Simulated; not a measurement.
# Tl2Re2Ba, r2SCAN: a self-consistent calculation at fixed positions

Program: an electronic-structure code (development build), plane waves with its own PAW datasets. The cell is a known structure type with other elements put in, at an estimated volume. It was generated, and needn't be a real material.

## Input

Lengths are in Å, energies in eV and positions fractional. Keys for the starting density, mixing and convergence are left out.

```yaml
crystal:
  lattice:
    - [2.421797, 4.194674, 0.0]
    - [-2.421797, 4.194674, 0.0]
    - [0.0, 0.0, 8.22497]
  atoms:
    - { symbol: Tl, position: [0.3333, 0.3334, 0.6247] }
    - { symbol: Tl, position: [0.6667, 0.6666, 0.3753] }
    - { symbol: Re, position: [0.3333, 0.3334, 0.268] }
    - { symbol: Re, position: [0.6667, 0.6666, 0.732] }
    - { symbol: Ba, position: [0.0, 0.0, 0.0] }
kpoints:
  mp_grid: { grid: [4, 4, 3], shift: [0.0, 0.0, 0.0] }
magnetization:
  spin_polarized: false
scf:
  occupations: { method: fermi_dirac }
  lower_state_search: "off"
hamiltonian:
  pseudopotentials: { kind: paw }
  xc: r2scan
basis:
  ecutwfc: 500
```

## Result

- Free energy: -50633.7663 eV per cell, -10126.7533 eV per atom (its zero depends on the PAW datasets)
- Energy extrapolated to zero smearing: -50633.5335 eV per cell
- Valence electrons: 66
- k-points at the start of the run: 17
- Spin: not polarised

Electrons near each atom are the smooth valence density's integral over a sphere (radii in Å: Tl 1.40, Re 1.40, Ba 1.40). The spheres may overlap, only waves up to 11 Å⁻¹ are summed, and the values aren't ionic charges.

| Atom | Electrons |
|---|---|
| Tl 1 | 11.33 |
| Tl 2 | 11.33 |
| Re 3 | 13.28 |
| Re 4 | 13.28 |
| Ba 5 | 7.34 |

Long-wave Fourier components of the smooth valence density, as its integral over the cell times exp(-iG·r), in electrons:

| h k l | d, Å | Re | Im |
|---|---|---|---|
| 0 0 1 | 8.225 | -11.5 | 0.00 |
| 0 1 0 | 4.195 | -14.6 | 0.00 |
| 1 1 0 | 4.195 | -14.6 | 0.00 |
| 1 0 0 | 4.195 | -14.6 | 0.00 |
| 0 0 2 | 4.112 | -15.5 | 0.00 |
| 0 1 1 | 3.737 | 4.96 | 0.00 |
| 0 1 -1 | 3.737 | 18.7 | 0.00 |
| 1 1 1 | 3.737 | 18.7 | 0.00 |
| 1 1 -1 | 3.737 | 4.95 | 0.00 |
| 1 0 1 | 3.737 | 4.95 | 0.00 |
| 1 0 -1 | 3.737 | 18.7 | 0.00 |
| 0 1 2 | 2.937 | 2.58 | 0.00 |
| 0 1 -2 | 2.937 | 19.6 | 0.00 |
| 1 0 2 | 2.937 | 2.57 | 0.00 |

This state isn't known to be the ground state.
